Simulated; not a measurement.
# Ta2P2, HSE06 with spin-orbit coupling: a self-consistent calculation at fixed positions

Program: an electronic-structure code (development build), plane waves with its own PAW datasets. The cell is strained, with displaced atoms. It was generated, and needn't be a real material.

## Input

Lengths are in Å, energies in eV and positions fractional. Keys for the starting density, mixing and convergence are left out.

```yaml
crystal:
  lattice:
    - [0.111622, 3.357016, -0.004282]
    - [3.358779, 0.111622, 0.008749]
    - [1.720239, 1.741643, -5.610344]
  atoms:
    - { symbol: Ta, position: [0.00729, 0.975571, 0.00221] }
    - { symbol: Ta, position: [0.749278, 0.269277, 0.493132] }
    - { symbol: P, position: [0.51264, 0.514246, 0.985033] }
    - { symbol: P, position: [0.241311, 0.742153, 0.504906] }
kpoints:
  mp_grid: { grid: [3, 3, 2], shift: [0, 0, 0] }
magnetization:
  noncollinear: true
  spin_orbit: true
scf:
  occupations: { method: fermi_dirac }
hamiltonian:
  pseudopotentials: { kind: paw_fr }
  xc: hse06
basis:
  ecutwfc: 420
```

## Result

The hybrid ran on the mesh above. Its free energy and density were then corrected to a 6×6×3 mesh, by adding the change that a PBE run showed between the two meshes.

- Free energy: -21388.1560 eV per cell, -5347.0390 eV per atom (its zero depends on the PAW datasets)
- Valence electrons: 36
- k-points at the start of the run: 10
- Spin: spinor wavefunctions, with every site's spin moment under 0.01 μB

Electrons near each atom are the smooth valence density's integral over a sphere (radii in Å: Ta 1.40, P 1.39). The spheres may overlap, only waves up to 11 Å⁻¹ are summed, and the values aren't ionic charges.

| Atom | Electrons |
|---|---|
| Ta 1 | 11.54 |
| Ta 2 | 11.53 |
| P 3 | 5.24 |
| P 4 | 5.23 |

Long-wave Fourier components of the smooth valence density, as its integral over the cell times exp(-iG·r), in electrons:

| h k l | d, Å | Re | Im |
|---|---|---|---|
| 0 0 1 | 5.612 | -0.01 | -0.15 |
| 0 1 0 | 3.218 | 4.00 | -3.70 |
| 1 0 1 | 3.214 | 5.33 | -5.50 |
| 1 0 0 | 3.209 | 5.12 | 4.87 |
| 0 1 1 | 3.208 | 5.60 | 6.05 |
| 0 0 2 | 2.806 | 15.1 | 0.55 |
| 0 1 -1 | 2.504 | 4.89 | 5.02 |
| 1 0 2 | 2.500 | 3.53 | 3.49 |
| 1 0 -1 | 2.493 | 3.71 | -3.98 |
| 0 1 2 | 2.490 | 3.76 | -3.41 |
| 1 1 1 | 2.453 | -0.01 | 0.69 |
| 1 -1 0 | 2.295 | -0.05 | -1.39 |
| 1 1 0 | 2.249 | 9.93 | -0.08 |
| 1 1 2 | 2.246 | 10.0 | 0.26 |

This state isn't known to be the ground state.
